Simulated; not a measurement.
# Co2F6K2, PBE +U: a self-consistent calculation at fixed positions

Program: an electronic-structure code (development build), plane waves with its own PAW datasets. The cell is a known structure type with other elements put in, at an estimated volume. It was generated, and needn't be a real material.

## Input

Lengths are in Å, energies in eV and positions fractional. Keys for the starting density, mixing and convergence are left out.

```yaml
crystal:
  lattice:
    - [0.0, 4.18154956, 4.18154956]
    - [4.18154956, 0.0, 4.18154956]
    - [4.18154956, 4.18154956, 0.0]
  atoms:
    - { symbol: Co, position: [0.0, 0.0, 0.0], spin: 3.0 }
    - { symbol: Co, position: [0.5, 0.5, 0.5], spin: -3.0 }
    - { symbol: F, position: [0.75, 0.25, 0.25] }
    - { symbol: F, position: [0.25, 0.75, 0.75] }
    - { symbol: F, position: [0.25, 0.75, 0.25] }
    - { symbol: F, position: [0.75, 0.25, 0.75] }
    - { symbol: F, position: [0.25, 0.25, 0.75] }
    - { symbol: F, position: [0.75, 0.75, 0.25] }
    - { symbol: K, position: [0.25, 0.25, 0.25] }
    - { symbol: K, position: [0.75, 0.75, 0.75] }
kpoints:
  mp_grid: { grid: [4, 4, 4], shift: [0.0, 0.0, 0.0] }
magnetization:
  spin_polarized: true
scf:
  occupations: { method: fermi_dirac }
hamiltonian:
  pseudopotentials: { kind: paw }
  xc: pbe
  hubbard:
    projectors: all-electron-ortho-atomic
    sites: [{ species: Co, l: d, u_eff: 4.5 }]
basis:
  ecutwfc: 420
```

## Result

- Free energy: -18182.2221 eV per cell, -1818.2222 eV per atom (its zero depends on the PAW datasets)
- Energy extrapolated to zero smearing: -18182.2221 eV per cell
- Valence electrons: 94
- k-points at the start of the run: 36 (the crystal's symmetry wasn't imposed)
- Spin: collinear
- Total spin moment of the cell: about 0.0 μB

Electrons near each atom are the smooth valence density's integral over a sphere (radii in Å: Co 1.39, F 0.96, K 1.40). The spheres may overlap, only waves up to 11 Å⁻¹ are summed, and the values aren't ionic charges. The spin moments are the program's own, from other spheres that don't overlap.

| Atom | Electrons | Spin moment, μB |
|---|---|---|
| Co 1 | 16.17 | 2.64 |
| Co 2 | 16.17 | -2.64 |
| F 3 | 6.71 | 0.00 |
| F 4 | 6.71 | 0.00 |
| F 5 | 6.71 | 0.00 |
| F 6 | 6.71 | 0.00 |
| F 7 | 6.71 | 0.00 |
| F 8 | 6.71 | 0.00 |
| K 9 | 7.77 | 0.00 |
| K 10 | 7.77 | 0.00 |

Long-wave Fourier components of the smooth valence density, as its integral over the cell times exp(-iG·r), in electrons:

| h k l | d, Å | Re | Im |
|---|---|---|---|
| 0 1 1 | 4.181 | 27.8 | 0.00 |
| 1 0 1 | 4.181 | 27.8 | 0.00 |
| 1 1 0 | 4.181 | 27.8 | 0.00 |
| 0 1 -1 | 2.957 | 23.6 | 0.00 |
| 1 0 -1 | 2.957 | 23.6 | 0.00 |
| 1 1 2 | 2.957 | 23.5 | 0.00 |
| 1 2 1 | 2.957 | 23.6 | 0.00 |
| 1 -1 0 | 2.957 | 23.6 | 0.00 |
| 2 1 1 | 2.957 | 23.6 | 0.00 |
| 0 1 2 | 2.522 | -0.04 | 0.00 |
| 0 2 1 | 2.522 | 0.03 | 0.00 |
| 1 0 2 | 2.522 | 0.04 | 0.00 |
| 1 2 0 | 2.522 | 0.07 | 0.00 |
| 1 2 2 | 2.522 | 0.04 | 0.00 |

This state isn't known to be the ground state.
